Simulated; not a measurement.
# BiSr, r2SCAN: a self-consistent calculation at fixed positions

Program: an electronic-structure code (development build), plane waves with its own PAW datasets. The cell is a known structure type with other elements put in, at an estimated volume. It was generated, and needn't be a real material.

## Input

Lengths are in Å, energies in eV and positions fractional. Keys for the starting density, mixing and convergence are left out.

```yaml
crystal:
  lattice:
    - [4.132938, 0.0, 0.0]
    - [0.0, 4.132938, 0.0]
    - [0.0, 0.0, 4.132938]
  atoms:
    - { symbol: Bi, position: [0.0, 0.0, 0.0] }
    - { symbol: Sr, position: [0.5, 0.5, 0.5] }
kpoints:
  mp_grid: { grid: [4, 4, 4], shift: [0.0, 0.0, 0.0] }
magnetization:
  spin_polarized: false
scf:
  occupations: { method: fermi_dirac }
  lower_state_search: "off"
hamiltonian:
  pseudopotentials: { kind: paw }
  xc: r2scan
basis:
  ecutwfc: 500
```

## Result

- Free energy: -15968.0581 eV per cell, -7984.0291 eV per atom (its zero depends on the PAW datasets)
- Energy extrapolated to zero smearing: -15968.0278 eV per cell
- Valence electrons: 25
- k-points at the start of the run: 10
- Spin: not polarised

Electrons near each atom are the smooth valence density's integral over a sphere (radii in Å: Bi 1.40, Sr 1.40). The spheres may overlap, only waves up to 11 Å⁻¹ are summed, and the values aren't ionic charges.

| Atom | Electrons |
|---|---|
| Bi 1 | 12.92 |
| Sr 2 | 8.00 |

Long-wave Fourier components of the smooth valence density, as its integral over the cell times exp(-iG·r), in electrons:

| h k l | d, Å | Re | Im |
|---|---|---|---|
| 0 0 1 | 4.133 | 4.32 | 0.00 |
| 0 1 0 | 4.133 | 4.32 | 0.00 |
| 1 0 0 | 4.133 | 4.32 | 0.00 |
| 0 1 1 | 2.922 | 12.1 | 0.00 |
| 0 1 -1 | 2.922 | 12.1 | 0.00 |
| 1 0 1 | 2.922 | 12.1 | 0.00 |
| 1 0 -1 | 2.922 | 12.1 | 0.00 |
| 1 1 0 | 2.922 | 12.1 | 0.00 |
| 1 -1 0 | 2.922 | 12.1 | 0.00 |
| 1 1 1 | 2.386 | 2.36 | 0.00 |
| 1 1 -1 | 2.386 | 2.36 | 0.00 |
| 1 -1 1 | 2.386 | 2.36 | 0.00 |
| 1 -1 -1 | 2.386 | 2.36 | 0.00 |
| 0 0 2 | 2.067 | 7.08 | 0.00 |

This state isn't known to be the ground state.
